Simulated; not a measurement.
# Ti2Pd2, a composed functional: a self-consistent calculation at fixed positions

Program: an electronic-structure code (development build), plane waves with its own PAW datasets. The cell is a crystal's, with a point defect. It was generated, and needn't be a real material.

## Input

Lengths are in Å, energies in eV and positions fractional. Keys for the starting density, mixing and convergence are left out.

```yaml
crystal:
  lattice:
    - [6.379904, 0.014377, -0.025852]
    - [0.007188, 3.213313, 0.012076]
    - [-0.012926, 0.012076, 3.175854]
  atoms:
    - { symbol: Ti, position: [0.241285, 0.521338, 0.504688], spin: 1.0 }
    - { symbol: Pd, position: [0.744653, 0.483931, 0.496789], spin: 1.0 }
    - { symbol: Pd, position: [0.988767, 0.981311, 0.994402], spin: 1.0 }
    - { symbol: Ti, position: [0.496837, 0.008732, 0.021214], spin: 1.0 }
kpoints:
  mp_grid: { grid: [2, 3, 3], shift: [0, 0, 0] }
magnetization:
  spin_polarized: true
scf:
  occupations: { method: fermi_dirac }
hamiltonian:
  pseudopotentials: { kind: paw }
  xc: { preset: r2scan0, exx: 0.073 }
basis:
  ecutwfc: 500
```

## Result

The hybrid ran on the mesh above. Its free energy and density were then corrected to a 3×6×6 mesh, by adding the change that an r2SCAN run showed between the two meshes.

- Free energy: -18980.4099 eV per cell, -4745.1025 eV per atom (its zero depends on the PAW datasets)
- Valence electrons: 60
- k-points at the start of the run: 10
- Spin: collinear, with every site's spin moment under 0.01 μB

Electrons near each atom are the smooth valence density's integral over a sphere (radii in Å: Ti 1.40, Pd 1.40). The spheres may overlap, only waves up to 11 Å⁻¹ are summed, and the values aren't ionic charges.

| Atom | Electrons |
|---|---|
| Ti 1 | 10.84 |
| Pd 2 | 17.40 |
| Pd 3 | 17.39 |
| Ti 4 | 10.85 |

Long-wave Fourier components of the smooth valence density, as its integral over the cell times exp(-iG·r), in electrons:

| h k l | d, Å | Re | Im |
|---|---|---|---|
| 1 0 0 | 6.380 | 5.68 | 6.62 |
| 0 1 0 | 3.213 | 0.04 | 0.81 |
| 2 0 0 | 3.190 | -0.05 | 0.41 |
| 0 0 1 | 3.176 | -0.07 | -0.60 |
| 1 1 0 | 2.875 | 6.24 | -1.93 |
| 1 -1 0 | 2.865 | 2.29 | -5.50 |
| 1 0 -1 | 2.852 | 3.99 | -5.02 |
| 1 0 1 | 2.834 | 4.73 | -2.34 |
| 2 1 0 | 2.269 | 28.2 | 3.50 |
| 0 1 1 | 2.267 | 28.2 | 0.48 |
| 2 0 -1 | 2.260 | 28.3 | 3.05 |
| 2 -1 0 | 2.259 | 28.3 | 1.76 |
| 0 1 -1 | 2.250 | 28.2 | 1.28 |
| 2 0 1 | 2.241 | 28.1 | 2.20 |

This state isn't known to be the ground state.
